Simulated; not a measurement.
# Lu2Br2O2, PBE: a self-consistent calculation at fixed positions

Program: an electronic-structure code (development build), plane waves with its own PAW datasets. The cell is a known structure type with other elements put in, at an estimated volume. It was generated, and needn't be a real material.

## Input

Lengths are in Å, energies in eV and positions fractional. Keys for the starting density, mixing and convergence are left out.

```yaml
crystal:
  lattice:
    - [3.61318, 0.0, 0.0]
    - [0.0, 3.61318, 0.0]
    - [0.0, 0.0, 8.604771]
  atoms:
    - { symbol: Lu, position: [0.75, 0.75, 0.38386] }
    - { symbol: Lu, position: [0.25, 0.25, 0.61614] }
    - { symbol: Br, position: [0.25, 0.25, 0.17918] }
    - { symbol: Br, position: [0.75, 0.75, 0.82082] }
    - { symbol: O, position: [0.75, 0.25, 0.5] }
    - { symbol: O, position: [0.25, 0.75, 0.5] }
kpoints:
  mp_grid: { grid: [5, 5, 2], shift: [0.0, 0.0, 0.0] }
magnetization:
  spin_polarized: false
scf:
  occupations: { method: gaussian, width: 0.2711 }
  lower_state_search: "off"
hamiltonian:
  pseudopotentials: { kind: paw }
  xc: pbe
basis:
  ecutwfc: 420
```

## Result

- Free energy: -36176.9914 eV per cell, -6029.4986 eV per atom (its zero depends on the PAW datasets)
- Energy extrapolated to zero smearing: -36176.9914 eV per cell
- Valence electrons: 76
- k-points at the start of the run: 12
- Spin: not polarised

Electrons near each atom are the smooth valence density's integral over a sphere (radii in Å: Lu 1.40, Br 1.40, O 0.95). The spheres may overlap, only waves up to 11 Å⁻¹ are summed, and the values aren't ionic charges.

| Atom | Electrons |
|---|---|
| Lu 1 | 23.47 |
| Lu 2 | 23.47 |
| Br 3 | 6.12 |
| Br 4 | 6.12 |
| O 5 | 5.95 |
| O 6 | 5.95 |

Long-wave Fourier components of the smooth valence density, as its integral over the cell times exp(-iG·r), in electrons:

| h k l | d, Å | Re | Im |
|---|---|---|---|
| 0 0 1 | 8.605 | -41.3 | 0.00 |
| 0 0 2 | 4.302 | 9.43 | 0.00 |
| 0 1 1 | 3.331 | 18.0 | 0.00 |
| 0 1 -1 | 3.331 | -18.0 | 0.00 |
| 1 0 1 | 3.331 | 18.0 | 0.00 |
| 1 0 -1 | 3.331 | -18.0 | 0.00 |
| 0 0 3 | 2.868 | 5.59 | 0.00 |
| 0 1 2 | 2.767 | -36.4 | 0.00 |
| 0 1 -2 | 2.767 | 36.4 | 0.00 |
| 1 0 2 | 2.767 | -36.4 | 0.00 |
| 1 0 -2 | 2.767 | 36.4 | 0.00 |
| 1 1 0 | 2.555 | -26.9 | 0.00 |
| 1 -1 0 | 2.555 | 26.9 | 0.00 |
| 1 1 1 | 2.449 | 13.1 | 0.00 |

This state isn't known to be the ground state.
